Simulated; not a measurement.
# Pb2Cs2I4Br2, r2SCAN: a self-consistent calculation at fixed positions

Program: an electronic-structure code (development build), plane waves with its own PAW datasets. The cell is a slab in vacuum. It was generated, and needn't be a real material.

## Input

Lengths are in Å, energies in eV and positions fractional. Keys for the starting density, mixing and convergence are left out.

```yaml
crystal:
  lattice:
    - [15.839276, 0.0, 0.0]
    - [0.135825, -5.936237, 0.0]
    - [0.0, 0.0, 19.86882161]
  atoms:
    - { symbol: Pb, position: [0.008532, 0.965554, 0.56059725] }
    - { symbol: Pb, position: [0.504264, 0.940139, 0.56080785] }
    - { symbol: Cs, position: [0.234298, 0.282708, 0.55567274] }
    - { symbol: Cs, position: [0.773084, 0.602498, 0.56865704] }
    - { symbol: I, position: [0.147942, 0.044426, 0.43110946] }
    - { symbol: I, position: [0.652831, 0.978698, 0.44880768] }
    - { symbol: I, position: [0.833817, 0.003135, 0.42153056] }
    - { symbol: I, position: [0.379066, 0.990639, 0.42591757] }
    - { symbol: Br, position: [0.003024, 0.457227, 0.57846944] }
    - { symbol: Br, position: [0.503138, 0.541459, 0.54645278] }
kpoints:
  mp_grid: { grid: [2, 3, 1], shift: [0.5, 0.5, 0.0] }
magnetization:
  spin_polarized: false
scf:
  occupations: { method: fermi_dirac }
hamiltonian:
  pseudopotentials: { kind: paw }
  xc: r2scan
basis:
  ecutwfc: 500
efield:
  axis: 3
  dipole_correction: true
```

## Result

- Free energy: -70917.0692 eV per cell, -7091.7069 eV per atom (its zero depends on the PAW datasets)
- Energy extrapolated to zero smearing: -70916.9896 eV per cell
- Valence electrons: 128
- k-points at the start of the run: 3
- Spin: not polarised

Electrons near each atom are the smooth valence density's integral over a sphere (radii in Å: Pb 1.40, Cs 1.40, I 1.40, Br 1.40). The spheres may overlap, only waves up to 11 Å⁻¹ are summed, and the values aren't ionic charges.

| Atom | Electrons |
|---|---|
| Pb 1 | 11.80 |
| Pb 2 | 12.00 |
| Cs 3 | 6.70 |
| Cs 4 | 6.67 |
| I 5 | 15.06 |
| I 6 | 15.05 |
| I 7 | 15.04 |
| I 8 | 15.03 |
| Br 9 | 6.09 |
| Br 10 | 6.22 |

Long-wave Fourier components of the smooth valence density, as its integral over the cell times exp(-iG·r), in electrons:

| h k l | d, Å | Re | Im |
|---|---|---|---|
| 0 0 1 | 19.869 | -115 | -6.18 |
| 1 0 0 | 15.835 | -1.24 | 2.71 |
| 1 0 1 | 12.383 | 2.05 | -0.23 |
| 1 0 -1 | 12.383 | 2.11 | -4.83 |
| 0 0 2 | 9.934 | 81.1 | 10.7 |
| 1 0 2 | 8.415 | -4.32 | -1.78 |
| 1 0 -2 | 8.415 | -3.91 | 5.95 |
| 2 0 0 | 7.918 | 6.68 | -2.26 |
| 2 0 1 | 7.355 | -3.17 | 18.7 |
| 2 0 -1 | 7.355 | -9.34 | -12.1 |
| 0 0 3 | 6.623 | -36.3 | -12.3 |
| 2 0 2 | 6.192 | 0.59 | -32.8 |
| 2 0 -2 | 6.192 | 9.69 | 21.2 |
| 1 0 3 | 6.110 | 7.06 | 2.73 |

This state isn't known to be the ground state.
